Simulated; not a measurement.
# Se2Sn, a composed functional: a self-consistent calculation at fixed positions

Program: an electronic-structure code (development build), plane waves with its own PAW datasets. The cell is a known structure type with other elements put in, then strained and with its atoms displaced. It was generated, and needn't be a real material.

## Input

Lengths are in Å, energies in eV and positions fractional. Keys for the starting density, mixing and convergence are left out.

```yaml
crystal:
  lattice:
    - [1.895781, 3.283449, -7.2e-05]
    - [-1.895715, 3.283411, -0.000135]
    - [9.4e-05, -0.000178, 5.661729]
  atoms:
    - { symbol: Se, position: [0.673894, 0.666826, 0.280622] }
    - { symbol: Se, position: [0.315072, 0.343481, 0.717932] }
    - { symbol: Sn, position: [0.001863, 0.004662, 0.999734] }
kpoints:
  mp_grid: { grid: [6, 6, 3], shift: [0.0, 0.0, 0.0] }
magnetization:
  spin_polarized: false
scf:
  occupations: { method: fermi_dirac, width: 0.0309 }
  lower_state_search: "off"
hamiltonian:
  pseudopotentials: { kind: paw }
  xc: { exchange: r2scan, correlation: pbe }
basis:
  ecutwfc: 500
```

## Result

- Free energy: -16994.8272 eV per cell, -5664.9424 eV per atom (its zero depends on the PAW datasets)
- Energy extrapolated to zero smearing: -16994.8272 eV per cell
- Valence electrons: 46
- k-points at the start of the run: 56
- Spin: not polarised

Electrons near each atom are the smooth valence density's integral over a sphere (radii in Å: Se 1.40, Sn 1.40). The spheres may overlap, only waves up to 11 Å⁻¹ are summed, and the values aren't ionic charges.

| Atom | Electrons |
|---|---|
| Se 1 | 15.07 |
| Se 2 | 15.07 |
| Sn 3 | 12.16 |

Long-wave Fourier components of the smooth valence density, as its integral over the cell times exp(-iG·r), in electrons:

| h k l | d, Å | Re | Im |
|---|---|---|---|
| 0 0 1 | 5.662 | 6.02 | 0.00 |
| 1 0 0 | 3.284 | -1.20 | -0.44 |
| 0 1 0 | 3.284 | -3.47 | 0.14 |
| 1 1 0 | 3.283 | -3.81 | -0.38 |
| 0 1 -1 | 2.841 | -7.70 | 0.33 |
| 1 1 -1 | 2.840 | 27.3 | -0.37 |
| 1 0 -1 | 2.840 | -9.18 | -0.62 |
| 1 0 1 | 2.840 | 28.1 | 0.72 |
| 0 1 1 | 2.840 | 27.4 | -0.76 |
| 1 1 1 | 2.840 | -7.47 | -0.41 |
| 0 0 2 | 2.831 | -11.7 | -0.15 |
| 0 1 -2 | 2.144 | 19.2 | -0.74 |
| 1 1 -2 | 2.144 | 8.75 | -0.28 |
| 1 0 -2 | 2.144 | 18.0 | 0.23 |

This state isn't known to be the ground state.
